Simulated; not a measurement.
# Mg2Se6Sb2, PBE: a self-consistent calculation at fixed positions

Program: an electronic-structure code (development build), plane waves with its own PAW datasets. The cell is a known structure type with other elements put in, at an estimated volume. It was generated, and needn't be a real material.

## Input

Lengths are in Å, energies in eV and positions fractional. Keys for the starting density, mixing and convergence are left out.

```yaml
crystal:
  lattice:
    - [6.609766, 0.0, 0.0]
    - [-3.304883, 5.724229, 0.0]
    - [0.0, -3.816149, 6.947614]
  atoms:
    - { symbol: Mg, position: [0.16788, 0.33576, 0.50364] }
    - { symbol: Mg, position: [0.83212, 0.66424, 0.49636] }
    - { symbol: Se, position: [0.41104, 0.15724, 0.24522] }
    - { symbol: Se, position: [0.08798, 0.49902, 0.24522] }
    - { symbol: Se, position: [0.7462, 0.83418, 0.24522] }
    - { symbol: Se, position: [0.58896, 0.84276, 0.75478] }
    - { symbol: Se, position: [0.91202, 0.50098, 0.75478] }
    - { symbol: Se, position: [0.2538, 0.16582, 0.75478] }
    - { symbol: Sb, position: [0.44516, 0.89032, 0.33548] }
    - { symbol: Sb, position: [0.55484, 0.10968, 0.66452] }
kpoints:
  mp_grid: { grid: [3, 4, 3], shift: [0.0, 0.0, 0.5] }
magnetization:
  spin_polarized: false
scf:
  occupations: { method: fermi_dirac }
  lower_state_search: "off"
hamiltonian:
  pseudopotentials: { kind: paw }
  xc: pbe
basis:
  ecutwfc: 420
```

## Result

- Free energy: -49631.0121 eV per cell, -4963.1012 eV per atom (its zero depends on the PAW datasets)
- Energy extrapolated to zero smearing: -49631.0121 eV per cell
- Valence electrons: 146
- k-points at the start of the run: 19
- Spin: not polarised

Electrons near each atom are the smooth valence density's integral over a sphere (radii in Å: Mg 1.40, Se 1.40, Sb 1.40). The spheres may overlap, only waves up to 11 Å⁻¹ are summed, and the values aren't ionic charges.

| Atom | Electrons |
|---|---|
| Mg 1 | 8.77 |
| Mg 2 | 8.77 |
| Se 3 | 15.20 |
| Se 4 | 15.20 |
| Se 5 | 15.20 |
| Se 6 | 15.20 |
| Se 7 | 15.20 |
| Se 8 | 15.20 |
| Sb 9 | 14.00 |
| Sb 10 | 14.00 |

Long-wave Fourier components of the smooth valence density, as its integral over the cell times exp(-iG·r), in electrons:

| h k l | d, Å | Re | Im |
|---|---|---|---|
| 0 0 1 | 6.948 | -28.9 | 0.00 |
| 0 1 -1 | 5.520 | -15.3 | 0.00 |
| 1 0 0 | 5.520 | -15.3 | 0.00 |
| 1 -1 0 | 5.520 | -15.3 | 0.00 |
| 0 1 0 | 5.017 | 11.3 | 0.00 |
| 1 0 -1 | 5.017 | 11.3 | 0.00 |
| 1 -1 1 | 5.017 | 11.3 | 0.00 |
| 0 1 -2 | 3.853 | -4.64 | 0.00 |
| 1 0 1 | 3.853 | -4.64 | 0.00 |
| 1 -1 -1 | 3.853 | -4.64 | 0.00 |
| 0 0 2 | 3.474 | -65.3 | 0.00 |
| 1 0 -2 | 3.370 | 11.3 | 0.00 |
| 1 -1 2 | 3.370 | 11.3 | 0.00 |
| 0 1 1 | 3.370 | 11.3 | 0.00 |

This state isn't known to be the ground state.
